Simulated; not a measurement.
# DyTe, r2SCANh: a self-consistent calculation at fixed positions

Program: an electronic-structure code (development build), plane waves with its own PAW datasets. The cell is a known structure type with other elements put in, at an estimated volume. It was generated, and needn't be a real material.

## Input

Lengths are in Å, energies in eV and positions fractional. Keys for the starting density, mixing and convergence are left out.

```yaml
crystal:
  lattice:
    - [0.0, 3.094688, 3.094688]
    - [3.094688, 0.0, 3.094688]
    - [3.094688, 3.094688, 0.0]
  atoms:
    - { symbol: Dy, position: [0.0, 0.0, 0.0] }
    - { symbol: Te, position: [0.5, 0.5, 0.5] }
kpoints:
  mp_grid: { grid: [3, 3, 3], shift: [0, 0, 0] }
magnetization:
  spin_polarized: false
scf:
  occupations: { method: fermi_dirac }
hamiltonian:
  pseudopotentials: { kind: paw }
  xc: r2scanh
basis:
  ecutwfc: 500
```

## Result

The hybrid ran on the mesh above. Its free energy and density were then corrected to a 5×5×5 mesh, by adding the change that an r2SCAN run showed between the two meshes.

- Free energy: -17609.5052 eV per cell, -8804.7526 eV per atom (its zero depends on the PAW datasets)
- Valence electrons: 36
- Spin: not polarised

Electrons near each atom are the smooth valence density's integral over a sphere (radii in Å: Dy 1.40, Te 1.40). The spheres may overlap, only waves up to 11 Å⁻¹ are summed, and the values aren't ionic charges.

| Atom | Electrons |
|---|---|
| Dy 1 | 17.90 |
| Te 2 | 14.35 |

Long-wave Fourier components of the smooth valence density, as its integral over the cell times exp(-iG·r), in electrons:

| h k l | d, Å | Re | Im |
|---|---|---|---|
| 0 0 1 | 3.573 | 3.30 | 0.00 |
| 0 1 0 | 3.573 | 3.30 | 0.00 |
| 1 0 0 | 3.573 | 3.30 | 0.00 |
| 1 1 1 | 3.573 | 3.30 | 0.00 |
| 0 1 1 | 3.095 | 22.7 | 0.00 |
| 1 0 1 | 3.095 | 22.7 | 0.00 |
| 1 1 0 | 3.095 | 22.7 | 0.00 |
| 0 1 -1 | 2.188 | 16.4 | 0.00 |
| 1 0 -1 | 2.188 | 16.4 | 0.00 |
| 1 1 2 | 2.188 | 16.4 | 0.00 |
| 1 2 1 | 2.188 | 16.4 | 0.00 |
| 1 -1 0 | 2.188 | 16.4 | 0.00 |
| 2 1 1 | 2.188 | 16.4 | 0.00 |
| 0 1 2 | 1.866 | 2.69 | 0.00 |

A later search on this cell and these settings reached a lower state, so the state above isn't the ground state.
